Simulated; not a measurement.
# GdBi2O4I, r2SCAN +U: a self-consistent calculation at fixed positions

Program: an electronic-structure code (development build), plane waves with its own PAW datasets. The cell is a slab in vacuum. It was generated, and needn't be a real material.

## Input

Lengths are in Å, energies in eV and positions fractional. Keys for the starting density, mixing and convergence are left out.

```yaml
crystal:
  lattice:
    - [4.028975, 0.0, 0.0]
    - [-0.232809, 9.570382, 0.0]
    - [0.0, 0.0, 12.060446]
  atoms:
    - { symbol: Gd, position: [0.009877, 0.994671, 0.077239] }
    - { symbol: Bi, position: [0.50154, 0.733505, 0.224338] }
    - { symbol: Bi, position: [0.517299, 0.265802, 0.231217] }
    - { symbol: O, position: [0.006395, 0.855026, 0.222543] }
    - { symbol: O, position: [0.492259, 0.857347, 0.07762] }
    - { symbol: O, position: [0.002573, 0.139103, 0.231105] }
    - { symbol: O, position: [0.506997, 0.136677, 0.075474] }
    - { symbol: I, position: [0.012261, 0.499863, 0.072058] }
kpoints:
  mp_grid: { grid: [5, 2, 1], shift: [0.5, 0.5, 0.0] }
magnetization:
  spin_polarized: true
scf:
  occupations: { method: fermi_dirac }
hamiltonian:
  pseudopotentials: { kind: paw }
  xc: r2scan
  hubbard:
    projectors: all-electron-ortho-atomic
    sites: [{ species: Gd, l: f, u_eff: 3.32 }]
basis:
  ecutwfc: 500
```

## Result

- Free energy: -43972.0314 eV per cell, -5496.5039 eV per atom (its zero depends on the PAW datasets)
- Energy extrapolated to zero smearing: -43972.0314 eV per cell
- Valence electrons: 89
- k-points at the start of the run: 5
- Spin: collinear
- Total spin moment of the cell: about 7.0 μB

Electrons near each atom are the smooth valence density's integral over a sphere (radii in Å: Gd 1.40, Bi 1.40, O 0.95, I 1.40). The spheres may overlap, only waves up to 11 Å⁻¹ are summed, and the values aren't ionic charges. The spin moments are the program's own, from other spheres that don't overlap.

| Atom | Electrons | Spin moment, μB |
|---|---|---|
| Gd 1 | 15.68 | 6.85 |
| Bi 2 | 12.63 | 0.00 |
| Bi 3 | 12.55 | 0.00 |
| O 4 | 5.63 | -0.01 |
| O 5 | 5.65 | -0.02 |
| O 6 | 5.58 | -0.01 |
| O 7 | 5.60 | -0.02 |
| I 8 | 15.05 | 0.00 |

Eigenvalues of the Hubbard occupation matrices (spin up; spin down):

- Gd 1 4f: 1.00 1.00 1.00 1.00 1.00 1.00 1.00; 0.00 0.00 0.01 0.01 0.01 0.01 0.02

Long-wave Fourier components of the smooth valence density, as its integral over the cell times exp(-iG·r), in electrons:

| h k l | d, Å | Re | Im |
|---|---|---|---|
| 0 0 1 | 12.060 | 46.3 | -60.6 |
| 0 1 0 | 9.570 | 12.8 | 0.80 |
| 0 1 1 | 7.497 | 7.72 | -7.59 |
| 0 1 -1 | 7.497 | 6.95 | 10.3 |
| 0 0 2 | 6.030 | -10.3 | -43.7 |
| 0 1 2 | 5.102 | 1.02 | -7.51 |
| 0 1 -2 | 5.102 | -2.96 | 8.53 |
| 0 2 0 | 4.785 | 1.25 | 0.66 |
| 0 2 1 | 4.448 | 18.7 | 12.6 |
| 0 2 -1 | 4.448 | 18.2 | -10.8 |
| 1 0 0 | 4.028 | 5.18 | -0.89 |
| 0 0 3 | 4.020 | -6.98 | -7.61 |
| 1 0 1 | 3.820 | 11.2 | 0.94 |
| 1 0 -1 | 3.820 | 11.1 | -3.81 |

This state isn't known to be the ground state.
